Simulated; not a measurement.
# Fe2Rb2S4, PBEsol +U: a self-consistent calculation at fixed positions

Program: an electronic-structure code (development build), plane waves with its own PAW datasets. The cell is strained, with displaced atoms. It was generated, and needn't be a real material.

## Input

Lengths are in Å, energies in eV and positions fractional. Keys for the starting density, mixing and convergence are left out.

```yaml
crystal:
  lattice:
    - [3.655087, 5.921494, -0.026449]
    - [3.688701, -5.942292, 0.032632]
    - [2.093447, 0.019647, -5.104607]
  atoms:
    - { symbol: Fe, position: [0.994202, 0.001748, 0.730629] }
    - { symbol: Fe, position: [0.013254, 0.017413, 0.247353] }
    - { symbol: Rb, position: [0.341013, 0.618504, 0.756576] }
    - { symbol: Rb, position: [0.636178, 0.354886, 0.253886] }
    - { symbol: S, position: [0.27716, 0.051137, 0.967968] }
    - { symbol: S, position: [0.916246, 0.710554, 0.56088] }
    - { symbol: S, position: [0.69963, 0.944765, 0.056889] }
    - { symbol: S, position: [0.08672, 0.30579, 0.432267] }
kpoints:
  mp_grid: { grid: [3, 3, 4], shift: [0.5, 0.0, 0.5] }
magnetization:
  spin_polarized: true
scf:
  occupations: { method: fermi_dirac }
hamiltonian:
  pseudopotentials: { kind: paw }
  xc: pbesol
  hubbard:
    projectors: all-electron-ortho-atomic
    sites: [{ species: Fe, l: d, u_eff: 1.58 }]
    double_counting: amf
basis:
  ecutwfc: 420
```

## Result

- Free energy: -18877.0049 eV per cell, -2359.6256 eV per atom (its zero depends on the PAW datasets)
- Energy extrapolated to zero smearing: -18876.9947 eV per cell
- Valence electrons: 74
- k-points at the start of the run: 18
- Spin: collinear
- Total spin moment of the cell: about 0.0 μB

Electrons near each atom are the smooth valence density's integral over a sphere (radii in Å: Fe 1.40, Rb 1.40, S 1.32). The spheres may overlap, only waves up to 11 Å⁻¹ are summed, and the values aren't ionic charges. The spin moments are the program's own, from other spheres that don't overlap.

| Atom | Electrons | Spin moment, μB |
|---|---|---|
| Fe 1 | 15.73 | 2.78 |
| Fe 2 | 15.95 | -2.63 |
| Rb 3 | 7.44 | 0.00 |
| Rb 4 | 7.44 | 0.00 |
| S 5 | 5.41 | -0.07 |
| S 6 | 5.33 | -0.01 |
| S 7 | 5.23 | 0.04 |
| S 8 | 5.36 | 0.03 |

Long-wave Fourier components of the smooth valence density, as its integral over the cell times exp(-iG·r), in electrons:

| h k l | d, Å | Re | Im |
|---|---|---|---|
| 1 -1 0 | 5.932 | 29.5 | 1.29 |
| 0 1 0 | 5.920 | 25.7 | -2.25 |
| 1 0 0 | 5.875 | 26.4 | -1.50 |
| 0 0 1 | 5.106 | -0.99 | -0.99 |
| 1 0 1 | 4.705 | -1.56 | 0.16 |
| 0 1 1 | 4.694 | -4.18 | -1.04 |
| 1 -1 1 | 3.889 | -8.41 | 0.34 |
| 1 -1 -1 | 3.851 | 3.78 | 0.00 |
| 1 1 1 | 3.507 | -4.05 | -0.17 |
| 1 -2 0 | 3.432 | 28.5 | 1.07 |
| 2 -1 0 | 3.405 | 30.8 | 0.09 |
| 1 1 0 | 3.398 | 25.3 | -0.53 |
| 0 1 -1 | 3.364 | 16.0 | 0.98 |
| 1 0 -1 | 3.343 | -14.1 | -1.16 |

This state isn't known to be the ground state.
